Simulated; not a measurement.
# Se4Hg4, B3LYP: a self-consistent calculation at fixed positions

Program: an electronic-structure code (development build), plane waves with its own PAW datasets. The cell is strained, with displaced atoms. It was generated, and needn't be a real material.

## Input

Lengths are in Å, energies in eV and positions fractional. Keys for the starting density, mixing and convergence are left out.

```yaml
crystal:
  lattice:
    - [-3.082331, 3.073966, 6.163636]
    - [3.077715, -3.078838, 6.163765]
    - [3.082899, 3.079278, -0.002372]
  atoms:
    - { symbol: Se, position: [0.123894, 0.136882, 0.499363] }
    - { symbol: Se, position: [0.12754, 0.626156, 0.009657] }
    - { symbol: Se, position: [0.628553, 0.121374, 0.008227] }
    - { symbol: Se, position: [0.628866, 0.616313, 0.496195] }
    - { symbol: Hg, position: [0.997316, 0.996808, 0.001272] }
    - { symbol: Hg, position: [0.001761, 0.494131, 0.503754] }
    - { symbol: Hg, position: [0.491397, 0.009029, 0.512237] }
    - { symbol: Hg, position: [0.503996, 0.496352, 0.000907] }
kpoints:
  mp_grid: { grid: [2, 2, 3], shift: [0, 0, 0] }
magnetization:
  spin_polarized: false
scf:
  occupations: { method: fermi_dirac }
hamiltonian:
  pseudopotentials: { kind: paw }
  xc: b3lyp
basis:
  ecutwfc: 420
```

## Result

The hybrid ran on the mesh above. Its free energy and density were then corrected to a 3×3×4 mesh, by adding the change that a BLYP run showed between the two meshes.

- Free energy: -77232.4057 eV per cell, -9654.0507 eV per atom (its zero depends on the PAW datasets)
- Valence electrons: 144
- k-points at the start of the run: 8
- Spin: not polarised

Electrons near each atom are the smooth valence density's integral over a sphere (radii in Å: Se 1.40, Hg 1.40). The spheres may overlap, only waves up to 11 Å⁻¹ are summed, and the values aren't ionic charges.

| Atom | Electrons |
|---|---|
| Se 1 | 15.09 |
| Se 2 | 15.06 |
| Se 3 | 15.08 |
| Se 4 | 15.05 |
| Hg 5 | 18.54 |
| Hg 6 | 18.58 |
| Hg 7 | 18.54 |
| Hg 8 | 18.56 |

Long-wave Fourier components of the smooth valence density, as its integral over the cell times exp(-iG·r), in electrons:

| h k l | d, Å | Re | Im |
|---|---|---|---|
| 0 1 0 | 7.112 | -1.08 | -2.75 |
| 1 0 0 | 7.112 | 0.42 | -0.03 |
| 1 1 0 | 6.164 | -0.21 | 0.23 |
| 0 0 1 | 4.357 | 0.01 | -0.47 |
| 1 -1 0 | 4.353 | 0.03 | -1.05 |
| 1 0 -1 | 3.718 | -0.44 | 2.05 |
| 1 2 0 | 3.716 | -2.42 | 4.77 |
| 2 1 0 | 3.716 | -0.45 | 2.15 |
| 0 1 1 | 3.716 | 1.78 | 3.66 |
| 0 1 -1 | 3.715 | 1.12 | 1.69 |
| 1 0 1 | 3.713 | -0.10 | 0.62 |
| 1 1 -1 | 3.560 | 56.1 | 50.4 |
| 1 1 1 | 3.556 | 58.1 | 47.1 |
| 0 2 0 | 3.556 | 56.2 | -47.2 |

This state isn't known to be the ground state.
